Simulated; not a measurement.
# WC, HSE06: a self-consistent calculation at fixed positions

Program: an electronic-structure code (development build), plane waves with its own PAW datasets. The cell matches entry 2102274 of the Crystallography Open Database, at 0.977 times its volume per atom.

## Input

Lengths are in Å, energies in eV and positions fractional. Keys for the starting density, mixing and convergence are left out.

```yaml
crystal:
  lattice:
    - [2.87314713, 0.0, 0.0]
    - [-1.43657357, 2.48822163, 0.0]
    - [0.0, 0.0, 2.80784834]
  atoms:
    - { symbol: W, position: [0.0, 0.0, 0.0], spin: 1.0 }
    - { symbol: C, position: [0.66667, 0.33333, 0.5] }
kpoints:
  mp_grid: { grid: [4, 4, 4], shift: [0, 0, 0] }
magnetization:
  spin_polarized: true
scf:
  occupations: { method: methfessel_paxton, width: 0.0114 }
hamiltonian:
  pseudopotentials: { kind: paw }
  xc: hse06
basis:
  ecutwfc: 420
```

## Result

The hybrid ran on the mesh above. Its free energy and density were then corrected to a 7×7×6 mesh, by adding the change that a PBE run showed between the two meshes.

- Free energy: -10637.0582 eV per cell, -5318.5291 eV per atom (its zero depends on the PAW datasets)
- Valence electrons: 18
- Spin: collinear
- Total spin moment of the cell: about 0.0 μB

Electrons near each atom are the smooth valence density's integral over a sphere (radii in Å: W 1.40, C 1.06). The spheres may overlap, only waves up to 11 Å⁻¹ are summed, and the values aren't ionic charges. The spin moments are the program's own, from other spheres that don't overlap.

| Atom | Electrons | Spin moment, μB |
|---|---|---|
| W 1 | 13.11 | 0.02 |
| C 2 | 4.18 | 0.00 |

Long-wave Fourier components of the smooth valence density, as its integral over the cell times exp(-iG·r), in electrons:

| h k l | d, Å | Re | Im |
|---|---|---|---|
| 0 0 1 | 2.808 | 4.52 | 0.00 |
| 0 1 0 | 2.488 | 4.74 | -1.59 |
| 1 0 0 | 2.488 | 4.74 | 1.59 |
| 1 -1 0 | 2.488 | 4.74 | -1.59 |
| 0 1 1 | 1.862 | 3.79 | 0.90 |
| 0 1 -1 | 1.862 | 3.79 | 0.90 |
| 1 0 1 | 1.862 | 3.79 | -0.90 |
| 1 0 -1 | 1.862 | 3.79 | -0.90 |
| 1 -1 1 | 1.862 | 3.79 | 0.90 |
| 1 -1 -1 | 1.862 | 3.79 | 0.90 |
| 1 1 0 | 1.437 | 1.95 | 0.00 |
| 1 -2 0 | 1.437 | 1.95 | 0.00 |
| 2 -1 0 | 1.437 | 1.95 | 0.00 |
| 0 0 2 | 1.404 | 1.76 | 0.00 |

This state isn't known to be the ground state.
